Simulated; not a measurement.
# Au8Hf4, a composed functional: a self-consistent calculation at fixed positions

Program: an electronic-structure code (development build), plane waves with its own PAW datasets. The cell is a known structure type with other elements put in, then strained and with its atoms displaced. It was generated, and needn't be a real material.

## Input

Lengths are in Å, energies in eV and positions fractional. Keys for the starting density, mixing and convergence are left out.

```yaml
crystal:
  lattice:
    - [2.560071, 4.482033, 0.046558]
    - [-2.737522, 4.584484, -0.009]
    - [0.096739, 0.037757, 9.175776]
  atoms:
    - { symbol: Au, position: [0.152263, 0.222385, 0.236359] }
    - { symbol: Au, position: [0.775765, 0.389526, 0.75676] }
    - { symbol: Au, position: [0.700184, 0.200622, 0.235361] }
    - { symbol: Au, position: [0.819312, 0.88176, 0.754265] }
    - { symbol: Au, position: [0.144611, 0.666664, 0.227992] }
    - { symbol: Au, position: [0.363011, 0.795692, 0.750061] }
    - { symbol: Au, position: [0.053171, 0.953884, 0.013526] }
    - { symbol: Au, position: [0.961267, 0.059015, 0.524768] }
    - { symbol: Hf, position: [0.307549, 0.356369, 0.927924] }
    - { symbol: Hf, position: [0.671123, 0.63077, 0.443655] }
    - { symbol: Hf, position: [0.320915, 0.37899, 0.558634] }
    - { symbol: Hf, position: [0.675822, 0.648876, 0.070637] }
kpoints:
  mp_grid: { grid: [4, 4, 2], shift: [0.0, 0.0, 0.0] }
magnetization:
  spin_polarized: false
scf:
  occupations: { method: fermi_dirac }
  lower_state_search: "off"
hamiltonian:
  pseudopotentials: { kind: paw }
  xc: { exchange: { rpbe: 0.59, pbe: 0.41 }, correlation: lyp }
basis:
  ecutwfc: 420
```

## Result

- Free energy: -168006.5753 eV per cell, -14000.5479 eV per atom (its zero depends on the PAW datasets)
- Energy extrapolated to zero smearing: -168006.3571 eV per cell
- Valence electrons: 256
- k-points at the start of the run: 20
- Spin: not polarised

Electrons near each atom are the smooth valence density's integral over a sphere (radii in Å: Au 1.40, Hf 1.40). The spheres may overlap, only waves up to 11 Å⁻¹ are summed, and the values aren't ionic charges.

| Atom | Electrons |
|---|---|
| Au 1 | 18.35 |
| Au 2 | 18.52 |
| Au 3 | 18.28 |
| Au 4 | 18.21 |
| Au 5 | 18.37 |
| Au 6 | 18.52 |
| Au 7 | 18.27 |
| Au 8 | 18.11 |
| Hf 9 | 23.87 |
| Hf 10 | 23.91 |
| Hf 11 | 23.90 |
| Hf 12 | 23.94 |

Long-wave Fourier components of the smooth valence density, as its integral over the cell times exp(-iG·r), in electrons:

| h k l | d, Å | Re | Im |
|---|---|---|---|
| 0 0 1 | 9.174 | 5.35 | 2.08 |
| 0 1 0 | 4.651 | -23.8 | -0.97 |
| 0 0 2 | 4.587 | -1.99 | -14.9 |
| 1 1 0 | 4.531 | 15.0 | -2.45 |
| 1 0 0 | 4.495 | 5.05 | 4.59 |
| 0 1 -1 | 4.172 | 9.01 | 4.01 |
| 0 1 1 | 4.125 | 0.05 | 12.1 |
| 1 1 1 | 4.077 | -11.2 | 6.31 |
| 1 0 1 | 4.073 | 6.47 | -20.6 |
| 1 1 -1 | 4.048 | 2.26 | -2.18 |
| 1 0 -1 | 4.001 | 1.64 | 2.78 |
| 0 1 -2 | 3.289 | -16.9 | 6.44 |
| 1 0 2 | 3.247 | -7.21 | -14.6 |
| 0 1 2 | 3.243 | -9.51 | -3.51 |

This state isn't known to be the ground state.
